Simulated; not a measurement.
# H, PBE: a self-consistent calculation at fixed positions

Program: an electronic-structure code (development build), plane waves with its own PAW datasets. The system is an isolated atom, molecule or cluster in a periodic box.

## Input

Lengths are in Å, energies in eV and positions fractional. Keys for the starting density, mixing and convergence are left out.

```yaml
crystal:
  lattice:
    - [11.60669, 0.0, 0.0]
    - [0.0, 11.993494, 0.0]
    - [0.0, 0.0, 9.104352]
  atoms:
    - { symbol: H, position: [0.435924, 0.046327, 0.858309] }
kpoints:
  mp_grid: { grid: [1, 1, 1], shift: [0.0, 0.0, 0.0] }
magnetization:
  spin_polarized: false
scf:
  occupations: { method: fermi_dirac }
  lower_state_search: "off"
hamiltonian:
  pseudopotentials: { kind: paw }
  xc: pbe
basis:
  ecutwfc: 420
```

## Result

- Free energy: -12.6253 eV per cell, -12.6253 eV per atom (its zero depends on the PAW datasets)
- Energy extrapolated to zero smearing: -12.5560 eV per cell
- Valence electrons: 1
- k-points at the start of the run: 1
- Spin: not polarised

Electrons near each atom are the smooth valence density's integral over a sphere (radii in Å: H 0.66). The spheres may overlap, only waves up to 11 Å⁻¹ are summed, and the values aren't ionic charges.

| Atom | Electrons |
|---|---|
| H 1 | 0.42 |

Long-wave Fourier components of the smooth valence density, as its integral over the cell times exp(-iG·r), in electrons:

| h k l | d, Å | Re | Im |
|---|---|---|---|
| 0 1 0 | 11.993 | 0.91 | -0.27 |
| 1 0 0 | 11.607 | -0.88 | -0.37 |
| 0 0 1 | 9.104 | 0.58 | 0.72 |
| 1 1 0 | 8.341 | -0.90 | -0.10 |
| 1 -1 0 | 8.341 | -0.70 | -0.58 |
| 0 1 1 | 7.252 | 0.73 | 0.50 |
| 0 1 -1 | 7.252 | 0.34 | -0.82 |
| 1 0 1 | 7.163 | -0.24 | -0.85 |
| 1 0 -1 | 7.163 | -0.78 | 0.41 |
| 1 1 1 | 6.150 | -0.46 | -0.71 |
| 1 1 -1 | 6.150 | -0.60 | 0.59 |
| 1 -1 1 | 6.150 | 0.01 | -0.84 |
| 1 -1 -1 | 6.150 | -0.83 | 0.17 |
| 0 2 0 | 5.997 | 0.70 | -0.46 |

This state isn't known to be the ground state.
